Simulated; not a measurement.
# S4CdAl2, r2SCAN: a self-consistent calculation at fixed positions

Program: an electronic-structure code (development build), plane waves with its own PAW datasets. The cell is strained, with displaced atoms. It was generated, and needn't be a real material.

## Input

Lengths are in Å, energies in eV and positions fractional. Keys for the starting density, mixing and convergence are left out.

```yaml
crystal:
  lattice:
    - [-0.017678, 5.714663, -0.026265]
    - [5.542127, -0.017678, -0.060978]
    - [2.818774, 2.872851, -5.470965]
  atoms:
    - { symbol: S, position: [0.383175, 0.394458, 0.727002] }
    - { symbol: S, position: [0.632667, 0.120666, 0.26548] }
    - { symbol: S, position: [0.892341, 0.883395, 0.738777] }
    - { symbol: S, position: [0.126762, 0.615, 0.249434] }
    - { symbol: Cd, position: [0.508607, 0.515323, 0.989357] }
    - { symbol: Al, position: [0.760481, 0.266924, 0.4871] }
    - { symbol: Al, position: [0.014021, 0.992662, 0.003556] }
kpoints:
  mp_grid: { grid: [4, 4, 4], shift: [0.0, 0.5, 0.0] }
magnetization:
  spin_polarized: false
scf:
  occupations: { method: fermi_dirac }
  lower_state_search: "off"
hamiltonian:
  pseudopotentials: { kind: paw }
  xc: r2scan
basis:
  ecutwfc: 500
```

## Result

- Free energy: -12979.3006 eV per cell, -1854.1858 eV per atom (its zero depends on the PAW datasets)
- Energy extrapolated to zero smearing: -12979.3006 eV per cell
- Valence electrons: 50
- k-points at the start of the run: 32
- Spin: not polarised

Electrons near each atom are the smooth valence density's integral over a sphere (radii in Å: S 1.32, Cd 1.40, Al 1.40). The spheres may overlap, only waves up to 11 Å⁻¹ are summed, and the values aren't ionic charges.

| Atom | Electrons |
|---|---|
| S 1 | 5.34 |
| S 2 | 5.35 |
| S 3 | 5.37 |
| S 4 | 5.47 |
| Cd 5 | 18.89 |
| Al 6 | 2.12 |
| Al 7 | 1.91 |

Long-wave Fourier components of the smooth valence density, as its integral over the cell times exp(-iG·r), in electrons:

| h k l | d, Å | Re | Im |
|---|---|---|---|
| 0 0 1 | 5.426 | 15.8 | 0.97 |
| 1 0 1 | 5.075 | -14.7 | -1.86 |
| 1 0 0 | 5.037 | -15.1 | 2.16 |
| 0 1 1 | 4.979 | -15.9 | 2.39 |
| 0 1 0 | 4.893 | -15.8 | 0.41 |
| 1 -1 0 | 3.991 | 15.5 | 1.11 |
| 1 1 1 | 3.965 | 15.4 | -1.06 |
| 1 1 2 | 3.235 | 15.0 | -12.2 |
| 1 -1 -1 | 3.229 | 14.4 | -12.4 |
| 1 -1 1 | 3.201 | 15.0 | 13.3 |
| 1 1 0 | 3.169 | 15.6 | 9.39 |
| 1 0 2 | 3.069 | -14.3 | -0.93 |
| 0 1 2 | 3.059 | -12.9 | -0.21 |
| 1 0 -1 | 3.044 | -13.0 | 1.28 |

This state isn't known to be the ground state.
